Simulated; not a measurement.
# Si2Lu2Au2, r2SCAN: a self-consistent calculation at fixed positions

Program: an electronic-structure code (development build), plane waves with its own PAW datasets. The cell is a known structure type with other elements put in, at an estimated volume. It was generated, and needn't be a real material.

## Input

Lengths are in Å, energies in eV and positions fractional. Keys for the starting density, mixing and convergence are left out.

```yaml
crystal:
  lattice:
    - [4.390103, 0.0, 0.0]
    - [-2.195052, 3.801945, 0.0]
    - [0.0, 0.0, 7.134281]
  atoms:
    - { symbol: Si, position: [0.3333, 0.6667, 0.2886] }
    - { symbol: Si, position: [0.6666, 0.3333, 0.7886] }
    - { symbol: Lu, position: [0.0, 0.0, 0.9941] }
    - { symbol: Lu, position: [0.0, 0.0, 0.4941] }
    - { symbol: Au, position: [0.3333, 0.6667, 0.7] }
    - { symbol: Au, position: [0.6666, 0.3333, 0.2] }
kpoints:
  mp_grid: { grid: [5, 5, 3], shift: [0.0, 0.0, 0.5] }
magnetization:
  spin_polarized: false
scf:
  occupations: { method: fermi_dirac, width: 0.0478 }
  lower_state_search: "off"
hamiltonian:
  pseudopotentials: { kind: paw }
  xc: r2scan
basis:
  ecutwfc: 500
```

## Result

- Free energy: -57097.4209 eV per cell, -9516.2368 eV per atom (its zero depends on the PAW datasets)
- Energy extrapolated to zero smearing: -57097.4155 eV per cell
- Valence electrons: 96
- k-points at the start of the run: 24
- Spin: not polarised

Electrons near each atom are the smooth valence density's integral over a sphere (radii in Å: Si 1.40, Lu 1.40, Au 1.40). The spheres may overlap, only waves up to 11 Å⁻¹ are summed, and the values aren't ionic charges.

| Atom | Electrons |
|---|---|
| Si 1 | 3.37 |
| Si 2 | 3.37 |
| Lu 3 | 22.85 |
| Lu 4 | 22.85 |
| Au 5 | 18.06 |
| Au 6 | 18.06 |

Long-wave Fourier components of the smooth valence density, as the integral over the cell of the density times exp(-iG·r), in electrons:

| h k l | d, Å | Re | Im |
|---|---|---|---|
| 0 1 0 | 3.802 | 22.9 | 0.00 |
| 1 0 0 | 3.802 | 22.8 | -0.01 |
| 1 -1 0 | 3.802 | 22.8 | -0.01 |
| 0 0 2 | 3.567 | 13.0 | -11.4 |
| 0 1 1 | 3.355 | -18.8 | -7.53 |
| 0 1 -1 | 3.355 | 18.8 | -7.53 |
| 1 0 1 | 3.355 | 18.7 | 7.53 |
| 1 0 -1 | 3.355 | -18.8 | 7.52 |
| 1 -1 1 | 3.355 | -18.7 | -7.53 |
| 1 -1 -1 | 3.355 | 18.8 | -7.52 |
| 0 1 2 | 2.601 | 39.9 | 7.93 |
| 0 1 -2 | 2.601 | 39.9 | -7.93 |
| 1 0 2 | 2.601 | 39.9 | 7.94 |
| 1 0 -2 | 2.601 | 40.0 | -7.93 |

This state isn't known to be the ground state.
